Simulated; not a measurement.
# B2Mg4O8, PBE: a self-consistent calculation at fixed positions

Program: an electronic-structure code (development build), plane waves with its own PAW datasets. The cell is a known structure type with other elements put in, then strained and with its atoms displaced. It was generated, and needn't be a real material.

## Input

Lengths are in Å, energies in eV and positions fractional. Keys for the starting density, mixing and convergence are left out.

```yaml
crystal:
  lattice:
    - [0.014297, 5.33647, 0.026912]
    - [4.645038, -2.655808, 0.009955]
    - [-0.0211, -0.021082, -4.210297]
  atoms:
    - { symbol: B, position: [0.323229, 0.652882, 0.179352] }
    - { symbol: B, position: [0.652966, 0.339142, 0.857838] }
    - { symbol: Mg, position: [0.977664, 0.993853, 0.47697] }
    - { symbol: Mg, position: [0.502957, 0.999136, 0.497387] }
    - { symbol: Mg, position: [0.514728, 0.505664, 0.52282] }
    - { symbol: Mg, position: [0.983717, 0.478074, 0.481449] }
    - { symbol: O, position: [0.832955, 0.657131, 0.759896] }
    - { symbol: O, position: [0.18142, 0.333514, 0.226943] }
    - { symbol: O, position: [0.308934, 0.681453, 0.773335] }
    - { symbol: O, position: [0.667691, 0.341604, 0.240167] }
    - { symbol: O, position: [0.349747, 0.180693, 0.791733] }
    - { symbol: O, position: [0.16815, 0.806545, 0.219515] }
    - { symbol: O, position: [0.670317, 0.817613, 0.172561] }
    - { symbol: O, position: [0.826176, 0.174701, 0.77723] }
kpoints:
  mp_grid: { grid: [4, 4, 4], shift: [0.5, 0.5, 0.5] }
magnetization:
  spin_polarized: false
scf:
  occupations: { method: gaussian, width: 0.0676 }
  lower_state_search: "off"
hamiltonian:
  pseudopotentials: { kind: paw }
  xc: pbe
basis:
  ecutwfc: 420
```

## Result

- Free energy: -12545.3079 eV per cell, -896.0934 eV per atom (its zero depends on the PAW datasets)
- Energy extrapolated to zero smearing: -12545.2932 eV per cell
- Valence electrons: 94
- k-points at the start of the run: 32
- Spin: not polarised

Electrons near each atom are the smooth valence density's integral over a sphere (radii in Å: B 1.15, Mg 1.40, O 0.95). The spheres may overlap, only waves up to 11 Å⁻¹ are summed, and the values aren't ionic charges.

| Atom | Electrons |
|---|---|
| B 1 | 4.46 |
| B 2 | 4.53 |
| Mg 3 | 10.37 |
| Mg 4 | 11.12 |
| Mg 5 | 11.49 |
| Mg 6 | 11.80 |
| O 7 | 5.88 |
| O 8 | 5.87 |
| O 9 | 5.72 |
| O 10 | 5.89 |
| O 11 | 5.88 |
| O 12 | 5.89 |
| O 13 | 5.72 |
| O 14 | 5.82 |

Long-wave Fourier components of the smooth valence density, as its integral over the cell times exp(-iG·r), in electrons:

| h k l | d, Å | Re | Im |
|---|---|---|---|
| 0 1 0 | 4.652 | -4.20 | -0.14 |
| 1 0 0 | 4.639 | -2.39 | 2.70 |
| 1 -1 0 | 4.618 | -3.26 | -0.72 |
| 0 0 1 | 4.210 | -22.5 | -0.87 |
| 1 0 -1 | 3.139 | 1.02 | 0.34 |
| 0 1 -1 | 3.137 | -1.47 | 1.34 |
| 1 -1 -1 | 3.117 | -2.12 | 0.60 |
| 0 1 1 | 3.106 | 2.30 | 1.07 |
| 1 -1 1 | 3.106 | 2.98 | -0.29 |
| 1 0 1 | 3.097 | -3.75 | -4.92 |
| 1 1 0 | 2.688 | 1.90 | 0.28 |
| 1 -2 0 | 2.675 | 1.64 | 2.54 |
| 2 -1 0 | 2.668 | 1.54 | 4.25 |
| 0 2 0 | 2.326 | 7.57 | 1.57 |

This state isn't known to be the ground state.
